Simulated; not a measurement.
# Mg4Ge2O8, LDA: a self-consistent calculation at fixed positions

Program: an electronic-structure code (development build), plane waves with its own PAW datasets. The cell is strained, with displaced atoms. It was generated, and needn't be a real material.

## Input

Lengths are in Å, energies in eV and positions fractional. Keys for the starting density, mixing and convergence are left out.

```yaml
crystal:
  lattice:
    - [-0.01088, 4.116362, 4.138138]
    - [4.113351, -0.002621, 4.129879]
    - [4.102106, 4.096857, 0.008624]
  atoms:
    - { symbol: Mg, position: [0.990882, 0.005929, 0.021897] }
    - { symbol: Mg, position: [0.50109, 0.01929, 0.995398] }
    - { symbol: Mg, position: [0.982374, 0.9929, 0.558072] }
    - { symbol: Mg, position: [0.004206, 0.510832, 0.018297] }
    - { symbol: Ge, position: [0.710094, 0.563535, 0.6049] }
    - { symbol: Ge, position: [0.353781, 0.373559, 0.406266] }
    - { symbol: O, position: [0.753319, 0.720676, 0.253416] }
    - { symbol: O, position: [0.25911, 0.722121, 0.238959] }
    - { symbol: O, position: [0.740181, 0.752009, 0.782817] }
    - { symbol: O, position: [0.750808, 0.23706, 0.254789] }
    - { symbol: O, position: [0.757167, 0.233438, 0.725153] }
    - { symbol: O, position: [0.263081, 0.246942, 0.758128] }
    - { symbol: O, position: [0.167365, 0.758166, 0.793656] }
    - { symbol: O, position: [0.227608, 0.259136, 0.262084] }
kpoints:
  mp_grid: { grid: [4, 4, 4], shift: [0.5, 0.0, 0.5] }
magnetization:
  spin_polarized: false
scf:
  occupations: { method: fermi_dirac }
  lower_state_search: "off"
hamiltonian:
  pseudopotentials: { kind: paw }
  xc: lda
basis:
  ecutwfc: 420
```

## Result

- Free energy: -20488.4677 eV per cell, -1463.4620 eV per atom (its zero depends on the PAW datasets)
- Energy extrapolated to zero smearing: -20488.4676 eV per cell
- Valence electrons: 116
- k-points at the start of the run: 32
- Spin: not polarised

Electrons near each atom are the smooth valence density's integral over a sphere (radii in Å: Mg 1.40, Ge 1.40, O 0.95). The spheres may overlap, only waves up to 11 Å⁻¹ are summed, and the values aren't ionic charges.

| Atom | Electrons |
|---|---|
| Mg 1 | 10.03 |
| Mg 2 | 10.00 |
| Mg 3 | 11.11 |
| Mg 4 | 11.03 |
| Ge 5 | 14.55 |
| Ge 6 | 15.05 |
| O 7 | 5.84 |
| O 8 | 5.81 |
| O 9 | 5.70 |
| O 10 | 5.73 |
| O 11 | 6.02 |
| O 12 | 5.86 |
| O 13 | 5.82 |
| O 14 | 5.77 |

Long-wave Fourier components of the smooth valence density, as the integral over the cell of the density times exp(-iG·r), in electrons:

| h k l | d, Å | Re | Im |
|---|---|---|---|
| 1 0 0 | 4.769 | 9.67 | 3.84 |
| 0 1 0 | 4.756 | -2.79 | -4.04 |
| 1 1 1 | 4.752 | -3.65 | 2.64 |
| 0 0 1 | 4.739 | 0.23 | 1.41 |
| 1 1 0 | 4.130 | -3.50 | 5.78 |
| 0 1 1 | 4.113 | 7.47 | 9.75 |
| 1 0 1 | 4.108 | -3.40 | 0.92 |
| 2 1 1 | 2.918 | -17.9 | 7.81 |
| 1 -1 0 | 2.914 | 15.4 | -6.78 |
| 1 2 1 | 2.914 | -18.3 | -3.40 |
| 1 0 -1 | 2.914 | 17.6 | -6.26 |
| 0 1 -1 | 2.906 | 18.3 | 1.71 |
| 1 1 2 | 2.899 | -19.1 | -6.11 |
| 2 1 0 | 2.492 | 32.8 | 0.68 |

This state isn't known to be the ground state.
